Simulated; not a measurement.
# K4In2As4, a composed functional: a self-consistent calculation at fixed positions

Program: an electronic-structure code (development build), plane waves with its own PAW datasets. The cell is a known structure type with other elements put in, at an estimated volume. It was generated, and needn't be a real material.

## Input

Lengths are in Å, energies in eV and positions fractional. Keys for the starting density, mixing and convergence are left out.

```yaml
crystal:
  lattice:
    - [0.0, 0.0, 6.58695]
    - [6.685533, -3.534903, 3.293475]
    - [6.685533, 3.534903, -3.293475]
  atoms:
    - { symbol: K, position: [0.337, 0.0186, 0.6926] }
    - { symbol: K, position: [0.663, 0.9814, 0.3074] }
    - { symbol: K, position: [0.163, 0.6926, 0.0186] }
    - { symbol: K, position: [0.837, 0.3074, 0.9814] }
    - { symbol: In, position: [0.25, 0.5, 0.5] }
    - { symbol: In, position: [0.75, 0.5, 0.5] }
    - { symbol: As, position: [0.3269, 0.7761, 0.4299] }
    - { symbol: As, position: [0.6731, 0.2239, 0.5701] }
    - { symbol: As, position: [0.1731, 0.4299, 0.7761] }
    - { symbol: As, position: [0.8269, 0.5701, 0.2239] }
kpoints:
  mp_grid: { grid: [2, 2, 2], shift: [0, 0, 0] }
magnetization:
  spin_polarized: false
scf:
  occupations: { method: fermi_dirac, width: 0.0201 }
hamiltonian:
  pseudopotentials: { kind: paw }
  xc: { preset: r2scan0, exx: 0.209 }
basis:
  ecutwfc: 500
```

## Result

The hybrid ran on the mesh above. Its free energy and density were then corrected to a 4×3×3 mesh, by adding the change that an r2SCAN run showed between the two meshes.

- Free energy: -36851.3420 eV per cell, -3685.1342 eV per atom (its zero depends on the PAW datasets)
- Valence electrons: 122
- k-points at the start of the run: 5
- Spin: not polarised

Electrons near each atom are the smooth valence density's integral over a sphere (radii in Å: K 1.40, In 1.40, As 1.40). The spheres may overlap, only waves up to 11 Å⁻¹ are summed, and the values aren't ionic charges.

| Atom | Electrons |
|---|---|
| K 1 | 7.83 |
| K 2 | 7.83 |
| K 3 | 7.83 |
| K 4 | 7.83 |
| In 5 | 11.86 |
| In 6 | 11.86 |
| As 7 | 14.19 |
| As 8 | 14.19 |
| As 9 | 14.19 |
| As 10 | 14.19 |

Long-wave Fourier components of the smooth valence density, as its integral over the cell times exp(-iG·r), in electrons:

| h k l | d, Å | Re | Im |
|---|---|---|---|
| 0 1 1 | 6.686 | 30.4 | 0.00 |
| 0 0 1 | 6.250 | -32.9 | 0.00 |
| 0 1 0 | 6.250 | -32.9 | 0.00 |
| 1 0 -2 | 3.909 | -19.8 | 0.00 |
| 1 1 1 | 3.909 | -19.8 | 0.00 |
| 1 2 0 | 3.909 | 19.8 | 0.00 |
| 1 -1 -1 | 3.909 | 19.8 | 0.00 |
| 0 1 2 | 3.770 | -21.3 | 0.00 |
| 0 2 1 | 3.770 | -21.3 | 0.00 |
| 0 1 -1 | 3.535 | -18.9 | 0.00 |
| 0 2 2 | 3.343 | -39.7 | 0.00 |
| 2 1 -1 | 3.293 | 48.6 | 0.00 |
| 0 0 2 | 3.125 | 11.4 | 0.00 |
| 0 2 0 | 3.125 | 11.4 | 0.00 |

This state isn't known to be the ground state.
